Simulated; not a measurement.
# Mn8, PBE: a self-consistent calculation at fixed positions

Program: an electronic-structure code (development build), plane waves with its own PAW datasets. The cell is disordered. It was generated, and needn't be a real material.

## Input

Lengths are in Å, energies in eV and positions fractional. Keys for the starting density, mixing and convergence are left out.

```yaml
crystal:
  lattice:
    - [5.462086, -0.407065, -0.129524]
    - [-0.432885, 6.117144, 0.864292]
    - [-0.705675, -0.17311, 4.683339]
  atoms:
    - { symbol: Mn, position: [0.274948, 0.152354, 0.814585] }
    - { symbol: Mn, position: [0.656683, 0.919823, 0.049355] }
    - { symbol: Mn, position: [0.833202, 0.20696, 0.466278] }
    - { symbol: Mn, position: [0.522087, 0.47835, 0.148135] }
    - { symbol: Mn, position: [0.149939, 0.954091, 0.317058] }
    - { symbol: Mn, position: [0.781994, 0.71328, 0.58304] }
    - { symbol: Mn, position: [0.024279, 0.516736, 0.071943] }
    - { symbol: Mn, position: [0.288488, 0.577966, 0.604746] }
kpoints:
  mp_grid: { grid: [4, 3, 4], shift: [0.0, 0.0, 0.5] }
magnetization:
  spin_polarized: false
scf:
  occupations: { method: gaussian, width: 0.2472 }
  lower_state_search: "off"
hamiltonian:
  pseudopotentials: { kind: paw }
  xc: pbe
basis:
  ecutwfc: 420
```

## Result

- Free energy: -31174.9868 eV per cell, -3896.8733 eV per atom (its zero depends on the PAW datasets)
- Energy extrapolated to zero smearing: -31174.5746 eV per cell
- Valence electrons: 120
- k-points at the start of the run: 24
- Spin: not polarised

Electrons near each atom are the smooth valence density's integral over a sphere (radii in Å: Mn 1.40). The spheres may overlap, only waves up to 11 Å⁻¹ are summed, and the values aren't ionic charges.

| Atom | Electrons |
|---|---|
| Mn 1 | 14.05 |
| Mn 2 | 13.99 |
| Mn 3 | 14.00 |
| Mn 4 | 14.12 |
| Mn 5 | 14.06 |
| Mn 6 | 14.06 |
| Mn 7 | 14.02 |
| Mn 8 | 14.11 |

Long-wave Fourier components of the smooth valence density, as its integral over the cell times exp(-iG·r), in electrons:

| h k l | d, Å | Re | Im |
|---|---|---|---|
| 0 1 0 | 6.102 | -5.70 | 5.43 |
| 1 0 0 | 5.354 | 4.44 | -1.34 |
| 0 0 1 | 4.652 | -2.54 | -8.11 |
| 1 -1 0 | 4.312 | 11.1 | 4.93 |
| 0 1 1 | 3.871 | -0.75 | -3.98 |
| 1 0 -1 | 3.817 | -20.8 | 0.65 |
| 1 1 0 | 3.788 | -3.71 | 1.52 |
| 0 1 -1 | 3.549 | -3.41 | -1.66 |
| 1 -1 -1 | 3.510 | 2.00 | -7.42 |
| 1 0 1 | 3.269 | -2.64 | -6.00 |
| 0 2 0 | 3.051 | 18.6 | -13.4 |
| 1 1 -1 | 3.018 | -20.8 | 24.7 |
| 1 -1 1 | 2.902 | -5.11 | 3.36 |
| 1 1 1 | 2.862 | -28.0 | -15.3 |

This state isn't known to be the ground state.
